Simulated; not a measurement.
# V2O6La2, PBE: a self-consistent calculation at fixed positions

Program: an electronic-structure code (development build), plane waves with its own PAW datasets. The cell is a known structure type with other elements put in, at an estimated volume. It was generated, and needn't be a real material.

## Input

Lengths are in Å, energies in eV and positions fractional. Keys for the starting density, mixing and convergence are left out.

```yaml
crystal:
  lattice:
    - [0.0, 4.01107592, 4.01107592]
    - [4.01107592, 0.0, 4.01107592]
    - [4.01107592, 4.01107592, 0.0]
  symmetry: { detect: false, time_reversal: true }
  atoms:
    - { symbol: V, position: [0.0, 0.0, 0.0], spin: 2.0 }
    - { symbol: V, position: [0.5, 0.5, 0.5], spin: 2.0 }
    - { symbol: O, position: [0.75, 0.25, 0.25] }
    - { symbol: O, position: [0.25, 0.75, 0.75] }
    - { symbol: O, position: [0.25, 0.75, 0.25] }
    - { symbol: O, position: [0.75, 0.25, 0.75] }
    - { symbol: O, position: [0.25, 0.25, 0.75] }
    - { symbol: O, position: [0.75, 0.75, 0.25] }
    - { symbol: La, position: [0.25, 0.25, 0.25] }
    - { symbol: La, position: [0.75, 0.75, 0.75] }
kpoints:
  mp_grid: { grid: [4, 4, 4], shift: [0.0, 0.0, 0.0] }
magnetization:
  spin_polarized: true
scf:
  occupations: { method: fermi_dirac, width: 0.0324 }
hamiltonian:
  pseudopotentials: { kind: paw }
  xc: pbe
basis:
  ecutwfc: 420
```

## Result

- Free energy: -21743.0686 eV per cell, -2174.3069 eV per atom (its zero depends on the PAW datasets)
- Energy extrapolated to zero smearing: -21743.0582 eV per cell
- Valence electrons: 84
- k-points at the start of the run: 36
- Spin: collinear
- Total spin moment of the cell: about 0.0 μB

Electrons near each atom are the smooth valence density's integral over a sphere (radii in Å: V 1.40, O 0.95, La 1.40). The spheres may overlap, only waves up to 11 Å⁻¹ are summed, and the values aren't ionic charges. The spin moments are the program's own, from other spheres that don't overlap.

| Atom | Electrons | Spin moment, μB |
|---|---|---|
| V 1 | 12.91 | -1.16 |
| V 2 | 12.91 | 1.16 |
| O 3 | 5.67 | 0.00 |
| O 4 | 5.67 | 0.00 |
| O 5 | 5.67 | 0.00 |
| O 6 | 5.67 | 0.00 |
| O 7 | 5.67 | 0.00 |
| O 8 | 5.67 | 0.00 |
| La 9 | 8.05 | 0.00 |
| La 10 | 8.05 | 0.00 |

Long-wave Fourier components of the smooth valence density, as the integral over the cell of the density times exp(-iG·r), in electrons:

| h k l | d, Å | Re | Im |
|---|---|---|---|
| 0 1 1 | 4.011 | 18.2 | 0.00 |
| 1 0 1 | 4.011 | 18.2 | 0.00 |
| 1 1 0 | 4.011 | 18.2 | 0.00 |
| 0 1 -1 | 2.836 | 14.4 | 0.00 |
| 1 0 -1 | 2.836 | 14.4 | 0.00 |
| 1 1 2 | 2.836 | 14.4 | 0.00 |
| 1 2 1 | 2.836 | 14.4 | 0.00 |
| 1 -1 0 | 2.836 | 14.4 | 0.00 |
| 2 1 1 | 2.836 | 14.4 | 0.00 |
| 0 0 2 | 2.316 | -13.0 | 0.00 |
| 0 2 0 | 2.316 | -13.0 | 0.00 |
| 2 0 0 | 2.316 | -13.0 | 0.00 |
| 2 2 2 | 2.316 | -13.0 | 0.00 |
| 0 2 2 | 2.006 | 32.4 | 0.00 |

This state isn't known to be the ground state.
